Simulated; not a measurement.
# N6Tm5B2, r2SCAN: a self-consistent calculation at fixed positions

Program: an electronic-structure code (development build), plane waves with its own PAW datasets. The cell is a crystal's, with a point defect. It was generated, and needn't be a real material.

## Input

Lengths are in Å, energies in eV and positions fractional. Keys for the starting density, mixing and convergence are left out.

```yaml
crystal:
  lattice:
    - [7.075028, -0.081396, -0.023155]
    - [-0.040698, 3.609529, 0.015751]
    - [3.510722, -0.004249, 8.167691]
  atoms:
    - { symbol: "N", position: [0.328407, 0.999705, 0.334616] }
    - { symbol: "N", position: [0.830994, 0.994854, 0.332649] }
    - { symbol: "N", position: [0.168885, 0.003706, 0.663389] }
    - { symbol: "N", position: [0.665512, 0.993415, 0.666326] }
    - { symbol: Tm, position: [0.612891, 0.506562, 0.280854], spin: 2.0 }
    - { symbol: Tm, position: [0.383158, 0.501304, 0.723429], spin: 2.0 }
    - { symbol: Tm, position: [0.885725, 0.501807, 0.725544], spin: 2.0 }
    - { symbol: "N", position: [0.251325, 0.505, 0.000716] }
    - { symbol: "N", position: [0.748862, 0.504031, 0.998425] }
    - { symbol: Tm, position: [0.998043, 0.001278, 0.997723], spin: -2.0 }
    - { symbol: Tm, position: [0.494856, 0.996399, 0.004586], spin: -2.0 }
    - { symbol: B, position: [0.246306, 0.008166, 0.50041] }
    - { symbol: B, position: [0.750886, 0.997565, 0.501573] }
kpoints:
  mp_grid: { grid: [3, 5, 3], shift: [0.5, 0.0, 0.0] }
magnetization:
  spin_polarized: true
scf:
  occupations: { method: fermi_dirac }
hamiltonian:
  pseudopotentials: { kind: paw }
  xc: r2scan
total_charge: -1
basis:
  ecutwfc: 500
```

## Result

- Free energy: -67240.6548 eV per cell, -5172.3581 eV per atom (its zero depends on the PAW datasets)
- Energy extrapolated to zero smearing: -67240.4533 eV per cell
- Valence electrons: 152
- k-points at the start of the run: 23
- Spin: collinear
- Total spin moment of the cell: about 1.1 μB

Electrons near each atom are the smooth valence density's integral over a sphere (radii in Å: N 1.02, Tm 1.40, B 1.15). The spheres may overlap, only waves up to 11 Å⁻¹ are summed, and the values aren't ionic charges. The spin moments are the program's own, from other spheres that don't overlap.

| Atom | Electrons | Spin moment, μB |
|---|---|---|
| N 1 | 5.03 | 0.00 |
| N 2 | 5.01 | 0.00 |
| N 3 | 5.18 | 0.00 |
| N 4 | 5.15 | 0.00 |
| Tm 5 | 20.90 | 1.45 |
| Tm 6 | 21.01 | 1.38 |
| Tm 7 | 21.01 | 1.34 |
| N 8 | 4.75 | 0.00 |
| N 9 | 4.88 | -0.01 |
| Tm 10 | 20.86 | -1.48 |
| Tm 11 | 20.84 | -1.51 |
| B 12 | 4.37 | 0.00 |
| B 13 | 4.23 | 0.00 |

Long-wave Fourier components of the smooth valence density, as its integral over the cell times exp(-iG·r), in electrons:

| h k l | d, Å | Re | Im |
|---|---|---|---|
| 0 0 1 | 8.179 | 26.7 | 20.9 |
| 1 0 0 | 6.508 | -15.5 | 12.6 |
| 1 0 1 | 6.477 | 16.4 | 13.7 |
| 1 0 -1 | 4.332 | -9.11 | -17.0 |
| 1 0 2 | 4.305 | 7.56 | -14.9 |
| 0 0 2 | 4.090 | -11.3 | -4.88 |
| 0 1 0 | 3.609 | -6.36 | 1.69 |
| 2 0 1 | 3.537 | -6.48 | 0.97 |
| 0 1 1 | 3.312 | 23.9 | -16.6 |
| 0 1 -1 | 3.291 | 23.0 | 17.0 |
| 2 0 0 | 3.254 | 21.0 | 17.7 |
| 2 0 2 | 3.239 | 25.5 | -15.4 |
| 1 -1 0 | 3.189 | 13.1 | -9.72 |
| 1 -1 1 | 3.176 | -13.0 | -9.93 |

This state isn't known to be the ground state. An open f shell has many self-consistent states, and a run often ends in a higher one.
